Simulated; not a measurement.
# La6Tl2O6, a composed functional: a self-consistent calculation at fixed positions

Program: an electronic-structure code (development build), plane waves with its own PAW datasets. The cell is a known structure type with other elements put in, at an estimated volume. It was generated, and needn't be a real material.

## Input

Lengths are in Å, energies in eV and positions fractional. Keys for the starting density, mixing and convergence are left out.

```yaml
crystal:
  lattice:
    - [0.0, 4.161752, 0.0]
    - [7.023781, -2.080876, 0.0]
    - [-1.043196, 2.080876, -10.991994]
  atoms:
    - { symbol: La, position: [0.61891, 0.79292, 0.5551] }
    - { symbol: La, position: [0.38109, 0.20708, 0.4449] }
    - { symbol: La, position: [0.62741, 0.35633, 0.10151] }
    - { symbol: La, position: [0.37259, 0.64367, 0.89849] }
    - { symbol: La, position: [0.15413, 0.10214, 0.79388] }
    - { symbol: La, position: [0.84587, 0.89786, 0.20612] }
    - { symbol: Tl, position: [0.12196, 0.56169, 0.31777] }
    - { symbol: Tl, position: [0.87804, 0.43831, 0.68223] }
    - { symbol: O, position: [0.1891, 0.9672, 0.589] }
    - { symbol: O, position: [0.8109, 0.0328, 0.411] }
    - { symbol: O, position: [0.4367, 0.0751, 0.2017] }
    - { symbol: O, position: [0.5633, 0.9249, 0.7983] }
    - { symbol: O, position: [0.1614, 0.3105, 0.9877] }
    - { symbol: O, position: [0.8386, 0.6895, 0.0123] }
kpoints:
  mp_grid: { grid: [5, 3, 2], shift: [0.5, 0.5, 0.0] }
magnetization:
  spin_polarized: false
scf:
  occupations: { method: fermi_dirac }
  lower_state_search: "off"
hamiltonian:
  pseudopotentials: { kind: paw }
  xc:
    exchange: { pbe: { weight: 1.0, kappa: 0.845, mu: 0.2078 } }
    correlation: lyp
basis:
  ecutwfc: 420
```

## Result

- Free energy: -63649.8238 eV per cell, -4546.4160 eV per atom (its zero depends on the PAW datasets)
- Energy extrapolated to zero smearing: -63649.7017 eV per cell
- Valence electrons: 128
- k-points at the start of the run: 16
- Spin: not polarised

Electrons near each atom are the smooth valence density's integral over a sphere (radii in Å: La 1.40, Tl 1.40, O 0.95). The spheres may overlap, only waves up to 11 Å⁻¹ are summed, and the values aren't ionic charges.

| Atom | Electrons |
|---|---|
| La 1 | 8.19 |
| La 2 | 8.19 |
| La 3 | 8.25 |
| La 4 | 8.25 |
| La 5 | 8.25 |
| La 6 | 8.25 |
| Tl 7 | 11.41 |
| Tl 8 | 11.41 |
| O 9 | 5.69 |
| O 10 | 5.69 |
| O 11 | 5.66 |
| O 12 | 5.66 |
| O 13 | 5.65 |
| O 14 | 5.65 |

Long-wave Fourier components of the smooth valence density, as its integral over the cell times exp(-iG·r), in electrons:

| h k l | d, Å | Re | Im |
|---|---|---|---|
| 0 0 1 | 10.992 | -2.29 | 0.00 |
| 0 1 0 | 6.992 | 3.85 | 0.00 |
| 0 1 -1 | 6.170 | -9.67 | 0.00 |
| 0 1 1 | 5.662 | -12.1 | 0.00 |
| 0 0 2 | 5.496 | -4.20 | 0.00 |
| 0 1 -2 | 4.534 | -1.79 | 0.00 |
| 0 1 2 | 4.135 | -6.41 | 0.00 |
| 1 0 0 | 3.943 | 2.59 | 0.00 |
| 1 -1 1 | 3.943 | 2.59 | 0.00 |
| 1 0 1 | 3.906 | -0.37 | 0.00 |
| 1 -1 0 | 3.906 | -0.37 | 0.00 |
| 0 0 3 | 3.664 | 2.01 | 0.00 |
| 1 0 -1 | 3.544 | -4.45 | 0.00 |
| 1 -1 2 | 3.544 | -4.45 | 0.00 |

This state isn't known to be the ground state.
